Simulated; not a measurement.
# K2Ge2O6, PBE with spin-orbit coupling: a self-consistent calculation at fixed positions

Program: an electronic-structure code (development build), plane waves with its own PAW datasets. The cell is a known structure type with other elements put in, at an estimated volume. It was generated, and needn't be a real material.

## Input

Lengths are in Å, energies in eV and positions fractional. Keys for the starting density, mixing and convergence are left out.

```yaml
crystal:
  lattice:
    - [2.008329, -4.693691, 0.0]
    - [2.008329, -1.917184, -4.284294]
    - [4.480688, 4.693691, 0.0]
  atoms:
    - { symbol: K, position: [0.712, 0.644, 0.068] }
    - { symbol: K, position: [0.288, 0.356, 0.932] }
    - { symbol: Ge, position: [0.322, 0.839, 0.483] }
    - { symbol: Ge, position: [0.678, 0.161, 0.517] }
    - { symbol: O, position: [0.75, 0.77, 0.66] }
    - { symbol: O, position: [0.14, 0.09, 0.66] }
    - { symbol: O, position: [0.43, 0.48, 0.66] }
    - { symbol: O, position: [0.25, 0.23, 0.34] }
    - { symbol: O, position: [0.86, 0.91, 0.34] }
    - { symbol: O, position: [0.57, 0.52, 0.34] }
kpoints:
  mp_grid: { grid: [5, 4, 3], shift: [0.5, 0.0, 0.0] }
magnetization:
  noncollinear: true
  spin_orbit: true
scf:
  occupations: { method: gaussian, width: 0.2477 }
hamiltonian:
  pseudopotentials: { kind: paw_fr }
  xc: pbe
basis:
  ecutwfc: 420
```

## Result

- Free energy: -15066.1536 eV per cell, -1506.6154 eV per atom (its zero depends on the PAW datasets)
- Energy extrapolated to zero smearing: -15065.9968 eV per cell
- Valence electrons: 82
- k-points at the start of the run: 31
- Spin: spinor wavefunctions, with every site's spin moment under 0.01 μB

Electrons near each atom are the smooth valence density's integral over a sphere (radii in Å: K 1.40, Ge 1.40, O 0.95). The spheres may overlap, only waves up to 11 Å⁻¹ are summed, and the values aren't ionic charges.

| Atom | Electrons |
|---|---|
| K 1 | 8.08 |
| K 2 | 8.08 |
| Ge 3 | 14.26 |
| Ge 4 | 14.26 |
| O 5 | 5.65 |
| O 6 | 5.65 |
| O 7 | 5.65 |
| O 8 | 5.65 |
| O 9 | 5.65 |
| O 10 | 5.65 |

Long-wave Fourier components of the smooth valence density, as its integral over the cell times exp(-iG·r), in electrons:

| h k l | d, Å | Re | Im |
|---|---|---|---|
| 0 0 1 | 5.781 | -28.9 | 0.00 |
| 0 1 0 | 4.284 | 3.37 | 0.00 |
| 1 0 -1 | 4.284 | 3.37 | 0.00 |
| 1 1 0 | 4.284 | 3.37 | 0.00 |
| 0 1 1 | 3.939 | -15.1 | 0.00 |
| 1 0 0 | 3.939 | -15.1 | 0.00 |
| 1 1 -1 | 3.939 | -15.1 | 0.00 |
| 1 0 -2 | 3.096 | -18.5 | 0.00 |
| 0 1 -1 | 3.096 | -18.5 | 0.00 |
| 1 1 1 | 3.096 | -18.5 | 0.00 |
| 0 0 2 | 2.890 | 13.3 | 0.00 |
| 1 1 -2 | 2.729 | 10.4 | 0.00 |
| 0 1 2 | 2.729 | 10.4 | 0.00 |
| 1 0 1 | 2.729 | 10.4 | 0.00 |

A later search on this cell and these settings reached a state 17 meV per atom lower, so the state above isn't the ground state.
